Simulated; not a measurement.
# Lu8Ni16, PBE +U: a self-consistent calculation at fixed positions

Program: an electronic-structure code (development build), plane waves with its own PAW datasets. The cell is a crystal's, with a point defect. It was generated, and needn't be a real material.

## Input

Lengths are in Å, energies in eV and positions fractional. Keys for the starting density, mixing and convergence are left out.

```yaml
crystal:
  lattice:
    - [-3.522398, 0.050987, 3.535142]
    - [3.522397, -7.083527, 3.433168]
    - [3.467016, 7.130119, 3.581734]
  atoms:
    - { symbol: Lu, position: [0.008751, 0.016033, 0.99921] }
    - { symbol: Lu, position: [0.016799, 0.495239, 0.506636] }
    - { symbol: Ni, position: [0.483536, 0.990751, 0.509327], spin: 2.0 }
    - { symbol: Lu, position: [0.492385, 0.492465, 0.991786] }
    - { symbol: Lu, position: [0.993219, 0.109677, 0.364515] }
    - { symbol: Lu, position: [0.003854, 0.631215, 0.878684] }
    - { symbol: Lu, position: [0.520069, 0.120877, 0.865489] }
    - { symbol: Lu, position: [0.522296, 0.62755, 0.378559] }
    - { symbol: Ni, position: [0.022148, 0.319058, 0.933968], spin: -2.0 }
    - { symbol: Ni, position: [0.010786, 0.801326, 0.444395], spin: 2.0 }
    - { symbol: Ni, position: [0.476509, 0.310544, 0.428165], spin: -2.0 }
    - { symbol: Ni, position: [0.517796, 0.808354, 0.937592], spin: 2.0 }
    - { symbol: Ni, position: [0.25467, 0.319731, 0.198938], spin: -2.0 }
    - { symbol: Ni, position: [0.249927, 0.808167, 0.70096], spin: 2.0 }
    - { symbol: Ni, position: [0.760187, 0.292015, 0.667491], spin: -2.0 }
    - { symbol: Ni, position: [0.76393, 0.826423, 0.187463], spin: 2.0 }
    - { symbol: Ni, position: [0.253632, 0.303651, 0.693173], spin: -2.0 }
    - { symbol: Lu, position: [0.261011, 0.805332, 0.193033] }
    - { symbol: Ni, position: [0.735795, 0.319855, 0.198573], spin: 2.0 }
    - { symbol: Ni, position: [0.747802, 0.820348, 0.698014], spin: -2.0 }
    - { symbol: Ni, position: [0.009374, 0.054295, 0.674723], spin: 2.0 }
    - { symbol: Ni, position: [0.997837, 0.566395, 0.180872], spin: -2.0 }
    - { symbol: Ni, position: [0.502317, 0.037649, 0.165806], spin: 2.0 }
    - { symbol: Ni, position: [0.50917, 0.530373, 0.691649], spin: -2.0 }
kpoints:
  mp_grid: { grid: [4, 3, 3], shift: [0.0, 0.0, 0.0] }
magnetization:
  spin_polarized: true
scf:
  occupations: { method: fermi_dirac }
hamiltonian:
  pseudopotentials: { kind: paw }
  xc: pbe
  hubbard:
    projectors: all-electron-ortho-atomic
    sites: [{ species: Ni, l: d, u_eff: 1.83 }]
basis:
  ecutwfc: 420
```

## Result

- Free energy: -211287.6107 eV per cell, -8803.6504 eV per atom (its zero depends on the PAW datasets)
- Energy extrapolated to zero smearing: -211287.3478 eV per cell
- Valence electrons: 488
- k-points at the start of the run: 19
- Spin: collinear, with every site's spin moment under 0.01 μB

Electrons near each atom are the smooth valence density's integral over a sphere (radii in Å: Lu 1.40, Ni 1.38). The spheres may overlap, only waves up to 11 Å⁻¹ are summed, and the values aren't ionic charges.

| Atom | Electrons |
|---|---|
| Lu 1 | 23.04 |
| Lu 2 | 22.99 |
| Ni 3 | 17.36 |
| Lu 4 | 23.08 |
| Lu 5 | 23.02 |
| Lu 6 | 23.05 |
| Lu 7 | 22.98 |
| Lu 8 | 23.01 |
| Ni 9 | 17.85 |
| Ni 10 | 17.88 |
| Ni 11 | 17.85 |
| Ni 12 | 18.03 |
| Ni 13 | 17.87 |
| Ni 14 | 17.80 |
| Ni 15 | 17.83 |
| Ni 16 | 18.09 |
| Ni 17 | 17.92 |
| Lu 18 | 23.71 |
| Ni 19 | 17.82 |
| Ni 20 | 17.80 |
| Ni 21 | 17.82 |
| Ni 22 | 18.01 |
| Ni 23 | 18.02 |
| Ni 24 | 17.88 |

Long-wave Fourier components of the smooth valence density, as its integral over the cell times exp(-iG·r), in electrons:

| h k l | d, Å | Re | Im |
|---|---|---|---|
| 0 0 1 | 8.160 | 8.66 | -2.49 |
| 0 1 0 | 8.089 | -0.45 | 6.01 |
| 0 1 -1 | 7.106 | -1.99 | 5.38 |
| 1 0 0 | 4.990 | 4.04 | -8.92 |
| 0 1 1 | 4.951 | 14.0 | 5.01 |
| 0 1 -2 | 4.289 | -7.72 | 5.84 |
| 1 0 1 | 4.285 | -9.86 | -1.30 |
| 1 -1 0 | 4.263 | 4.52 | 2.07 |
| 0 2 -1 | 4.258 | 0.81 | -4.47 |
| 1 1 0 | 4.230 | 7.15 | 6.09 |
| 1 0 -1 | 4.230 | -3.65 | 0.59 |
| 1 -1 1 | 4.123 | -13.8 | 13.2 |
| 0 0 2 | 4.080 | -18.4 | -9.56 |
| 1 1 -1 | 4.045 | -8.32 | 1.45 |

This state isn't known to be the ground state.
